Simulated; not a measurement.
# TbGa3, PBE: a self-consistent calculation at fixed positions

Program: an electronic-structure code (development build), plane waves with its own PAW datasets. The cell is disordered. It was generated, and needn't be a real material.

## Input

Lengths are in Å, energies in eV and positions fractional. Keys for the starting density, mixing and convergence are left out.

```yaml
crystal:
  lattice:
    - [3.991266, 0.608103, 0.940331]
    - [0.396133, 4.601757, -0.481809]
    - [0.111907, -0.457944, 4.394338]
  atoms:
    - { symbol: Tb, position: [0.378413, 0.05414, 0.2512] }
    - { symbol: Ga, position: [0.186558, 0.490704, 0.898566] }
    - { symbol: Ga, position: [0.975046, 0.025489, 0.816791] }
    - { symbol: Ga, position: [0.720298, 0.504876, 0.522053] }
kpoints:
  mp_grid: { grid: [5, 4, 4], shift: [0.5, 0.0, 0.0] }
magnetization:
  spin_polarized: false
scf:
  occupations: { method: fermi_dirac }
  lower_state_search: "off"
hamiltonian:
  pseudopotentials: { kind: paw }
  xc: pbe
basis:
  ecutwfc: 420
```

## Result

- Free energy: -21288.3982 eV per cell, -5322.0995 eV per atom (its zero depends on the PAW datasets)
- Energy extrapolated to zero smearing: -21287.9998 eV per cell
- Valence electrons: 58
- k-points at the start of the run: 42
- Spin: not polarised

Electrons near each atom are the smooth valence density's integral over a sphere (radii in Å: Tb 1.40, Ga 1.40). The spheres may overlap, only waves up to 11 Å⁻¹ are summed, and the values aren't ionic charges.

| Atom | Electrons |
|---|---|
| Tb 1 | 17.03 |
| Ga 2 | 12.19 |
| Ga 3 | 12.22 |
| Ga 4 | 12.02 |

Long-wave Fourier components of the smooth valence density, as its integral over the cell times exp(-iG·r), in electrons:

| h k l | d, Å | Re | Im |
|---|---|---|---|
| 0 1 0 | 4.385 | 2.97 | -6.95 |
| 0 0 1 | 4.143 | 2.22 | 3.07 |
| 1 0 0 | 3.886 | 2.32 | -7.34 |
| 0 1 -1 | 3.510 | 8.35 | 9.22 |
| 1 1 0 | 3.387 | -4.63 | -6.09 |
| 1 0 1 | 3.358 | 2.59 | 3.92 |
| 1 1 1 | 2.685 | -8.47 | 29.8 |
| 0 1 1 | 2.679 | 2.91 | -9.65 |
| 1 -1 1 | 2.648 | -16.1 | 26.3 |
| 1 -1 0 | 2.588 | 2.34 | -6.82 |
| 1 1 -1 | 2.564 | 6.65 | -0.71 |
| 1 0 -1 | 2.498 | 12.0 | -29.4 |
| 0 2 0 | 2.192 | 28.5 | -7.38 |
| 0 2 -1 | 2.192 | 5.19 | -4.78 |

This state isn't known to be the ground state.
